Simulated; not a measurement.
# Pb6Ce2, PBE: a self-consistent calculation at fixed positions

Program: an electronic-structure code (development build), plane waves with its own PAW datasets. The cell matches entry 1525520 of the Crystallography Open Database, at 0.984 times its volume per atom.

## Input

Lengths are in Å, energies in eV and positions fractional. Keys for the starting density, mixing and convergence are left out.

```yaml
crystal:
  lattice:
    - [4.84856765, 0.0, 0.0]
    - [0.0, 9.69713529, 0.0]
    - [0.0, 0.0, 4.84856765]
  atoms:
    - { symbol: Pb, position: [0.0, 0.25, 0.5], spin: 0.0 }
    - { symbol: Pb, position: [0.0, 0.75, 0.5], spin: 0.0 }
    - { symbol: Pb, position: [0.5, 0.0, 0.5], spin: 0.0 }
    - { symbol: Pb, position: [0.5, 0.5, 0.5], spin: 0.0 }
    - { symbol: Pb, position: [0.5, 0.25, 0.0], spin: 0.0 }
    - { symbol: Pb, position: [0.5, 0.75, 0.0], spin: 0.0 }
    - { symbol: Ce, position: [0.0, 0.0, 0.0], spin: 1.0 }
    - { symbol: Ce, position: [0.0, 0.5, 0.0], spin: 1.0 }
kpoints:
  mp_grid: { grid: [4, 2, 4], shift: [0.5, 0.5, 0.5] }
magnetization:
  spin_polarized: true
scf:
  occupations: { method: fermi_dirac }
  lower_state_search: "off"
hamiltonian:
  pseudopotentials: { kind: paw }
  xc: pbe
basis:
  ecutwfc: 420
```

## Result

- Free energy: -84592.7699 eV per cell, -10574.0962 eV per atom (its zero depends on the PAW datasets)
- Energy extrapolated to zero smearing: -84592.5612 eV per cell
- Valence electrons: 108
- k-points at the start of the run: 3
- Spin: collinear
- Total spin moment of the cell: about 1.9 μB

Electrons near each atom are the smooth valence density's integral over a sphere (radii in Å: Pb 1.40, Ce 1.40). The spheres may overlap, only waves up to 11 Å⁻¹ are summed, and the values aren't ionic charges. The spin moments are the program's own, from other spheres that don't overlap.

| Atom | Electrons | Spin moment, μB |
|---|---|---|
| Pb 1 | 12.07 | 0.01 |
| Pb 2 | 12.07 | 0.01 |
| Pb 3 | 12.07 | 0.01 |
| Pb 4 | 12.07 | 0.01 |
| Pb 5 | 12.07 | 0.01 |
| Pb 6 | 12.07 | 0.01 |
| Ce 7 | 9.34 | 0.85 |
| Ce 8 | 9.34 | 0.85 |

Long-wave Fourier components of the smooth valence density, as its integral over the cell times exp(-iG·r), in electrons:

| h k l | d, Å | Re | Im |
|---|---|---|---|
| 0 0 1 | 4.849 | -5.40 | 0.00 |
| 1 0 0 | 4.849 | -5.40 | 0.00 |
| 0 2 0 | 4.849 | -5.40 | 0.00 |
| 1 0 1 | 3.429 | -5.95 | 0.00 |
| 1 0 -1 | 3.429 | -5.95 | 0.00 |
| 0 2 1 | 3.429 | -5.95 | 0.00 |
| 0 2 -1 | 3.429 | -5.95 | 0.00 |
| 1 2 0 | 3.429 | -5.95 | 0.00 |
| 1 -2 0 | 3.429 | -5.95 | 0.00 |
| 1 2 1 | 2.799 | 49.5 | 0.00 |
| 1 2 -1 | 2.799 | 49.5 | 0.00 |
| 1 -2 1 | 2.799 | 49.5 | 0.00 |
| 1 -2 -1 | 2.799 | 49.5 | 0.00 |
| 0 0 2 | 2.424 | 40.4 | 0.00 |

This state isn't known to be the ground state. An open f shell has many self-consistent states, and a run often ends in a higher one.
